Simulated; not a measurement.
# Dy2Ru4Si4, PBE: a self-consistent calculation at fixed positions

Program: an electronic-structure code (development build), plane waves with its own PAW datasets. The cell is strained, with displaced atoms. It was generated, and needn't be a real material.

## Input

Lengths are in Å, energies in eV and positions fractional. Keys for the starting density, mixing and convergence are left out.

```yaml
crystal:
  lattice:
    - [-2.091177, 2.103247, 4.763866]
    - [4.183451, -0.004351, 0.002395]
    - [2.082474, 6.296236, -4.761756]
  atoms:
    - { symbol: Dy, position: [0.006629, 0.952701, 0.023691] }
    - { symbol: Dy, position: [0.437778, 0.953781, 0.497523] }
    - { symbol: Ru, position: [0.147001, 0.308376, 0.607424] }
    - { symbol: Ru, position: [0.66424, 0.269595, 0.140224] }
    - { symbol: Ru, position: [0.385988, 0.731582, 0.86274] }
    - { symbol: Ru, position: [0.894108, 0.727644, 0.396376] }
    - { symbol: Si, position: [0.035514, 0.314285, 0.348667] }
    - { symbol: Si, position: [0.488927, 0.334079, 0.855198] }
    - { symbol: Si, position: [0.478542, 0.669815, 0.170905] }
    - { symbol: Si, position: [0.945298, 0.614513, 0.684614] }
kpoints:
  mp_grid: { grid: [4, 5, 3], shift: [0.5, 0.0, 0.5] }
magnetization:
  spin_polarized: false
scf:
  occupations: { method: gaussian, width: 0.275 }
  lower_state_search: "off"
hamiltonian:
  pseudopotentials: { kind: paw }
  xc: pbe
basis:
  ecutwfc: 420
```

## Result

- Free energy: -47265.0485 eV per cell, -4726.5048 eV per atom (its zero depends on the PAW datasets)
- Energy extrapolated to zero smearing: -47264.1310 eV per cell
- Valence electrons: 120
- k-points at the start of the run: 30
- Spin: not polarised

Electrons near each atom are the smooth valence density's integral over a sphere (radii in Å: Dy 1.40, Ru 1.40, Si 1.40). The spheres may overlap, only waves up to 11 Å⁻¹ are summed, and the values aren't ionic charges.

| Atom | Electrons |
|---|---|
| Dy 1 | 17.89 |
| Dy 2 | 18.02 |
| Ru 3 | 15.89 |
| Ru 4 | 15.70 |
| Ru 5 | 15.81 |
| Ru 6 | 15.74 |
| Si 7 | 4.89 |
| Si 8 | 4.81 |
| Si 9 | 3.84 |
| Si 10 | 3.86 |

Long-wave Fourier components of the smooth valence density, as its integral over the cell times exp(-iG·r), in electrons:

| h k l | d, Å | Re | Im |
|---|---|---|---|
| 0 0 1 | 7.685 | -4.13 | -2.87 |
| 1 0 0 | 5.068 | 2.70 | -7.00 |
| 1 0 -1 | 4.764 | -23.8 | 14.0 |
| 1 0 1 | 3.844 | 24.6 | 2.80 |
| 0 0 2 | 3.842 | 27.2 | -3.25 |
| 0 1 0 | 3.832 | 15.5 | 8.75 |
| 1 -1 -1 | 3.829 | 30.5 | -2.20 |
| 1 -1 0 | 3.677 | -4.03 | -3.58 |
| 0 1 1 | 3.672 | -0.52 | -4.58 |
| 1 0 -2 | 3.470 | 4.36 | -1.71 |
| 0 1 -1 | 3.229 | 5.03 | 3.80 |
| 1 -1 -2 | 3.222 | 2.62 | -4.58 |
| 1 -1 1 | 2.967 | -9.27 | -1.28 |
| 0 1 2 | 2.961 | -8.87 | 6.62 |

This state isn't known to be the ground state.
